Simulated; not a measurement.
# La2Mn2P2F2, r2SCAN: a self-consistent calculation at fixed positions

Program: an electronic-structure code (development build), plane waves with its own PAW datasets. The cell is a known structure type with other elements put in, at an estimated volume. It was generated, and needn't be a real material.

## Input

Lengths are in Å, energies in eV and positions fractional. Keys for the starting density, mixing and convergence are left out.

```yaml
crystal:
  lattice:
    - [4.087997, 0.0, 0.0]
    - [0.0, 4.087997, 0.0]
    - [0.0, 0.0, 9.296437]
  atoms:
    - { symbol: La, position: [0.25, 0.25, 0.33343] }
    - { symbol: La, position: [0.75, 0.75, 0.66657] }
    - { symbol: Mn, position: [0.25, 0.75, 0.0] }
    - { symbol: Mn, position: [0.75, 0.25, 0.0] }
    - { symbol: P, position: [0.75, 0.75, 0.1444] }
    - { symbol: P, position: [0.25, 0.25, 0.8556] }
    - { symbol: F, position: [0.25, 0.75, 0.5] }
    - { symbol: F, position: [0.75, 0.25, 0.5] }
kpoints:
  mp_grid: { grid: [5, 5, 2], shift: [0.0, 0.0, 0.5] }
magnetization:
  spin_polarized: false
scf:
  occupations: { method: fermi_dirac, width: 0.0399 }
  lower_state_search: "off"
hamiltonian:
  pseudopotentials: { kind: paw }
  xc: r2scan
basis:
  ecutwfc: 500
```

## Result

- Free energy: -23483.3823 eV per cell, -2935.4228 eV per atom (its zero depends on the PAW datasets)
- Energy extrapolated to zero smearing: -23483.3468 eV per cell
- Valence electrons: 76
- k-points at the start of the run: 6
- Spin: not polarised

Electrons near each atom are the smooth valence density's integral over a sphere (radii in Å: La 1.40, Mn 1.40, P 1.39, F 0.96). The spheres may overlap, only waves up to 11 Å⁻¹ are summed, and the values aren't ionic charges.

| Atom | Electrons |
|---|---|
| La 1 | 8.08 |
| La 2 | 8.08 |
| Mn 3 | 14.49 |
| Mn 4 | 14.49 |
| P 5 | 4.61 |
| P 6 | 4.61 |
| F 7 | 6.75 |
| F 8 | 6.75 |

Long-wave Fourier components of the smooth valence density, as its integral over the cell times exp(-iG·r), in electrons:

| h k l | d, Å | Re | Im |
|---|---|---|---|
| 0 0 1 | 9.296 | 11.2 | 0.00 |
| 0 0 2 | 4.648 | 29.5 | 0.00 |
| 0 1 1 | 3.742 | -5.21 | 0.00 |
| 0 1 -1 | 3.742 | 5.21 | 0.00 |
| 1 0 1 | 3.742 | -5.21 | 0.00 |
| 1 0 -1 | 3.742 | 5.21 | 0.00 |
| 0 0 3 | 3.099 | 14.9 | 0.00 |
| 0 1 2 | 3.070 | 10.7 | 0.00 |
| 0 1 -2 | 3.070 | -10.7 | 0.00 |
| 1 0 2 | 3.070 | 10.7 | 0.00 |
| 1 0 -2 | 3.070 | -10.7 | 0.00 |
| 1 1 0 | 2.891 | 20.3 | 0.00 |
| 1 -1 0 | 2.891 | -20.3 | 0.00 |
| 1 1 1 | 2.760 | 10.9 | 0.00 |

This state isn't known to be the ground state.
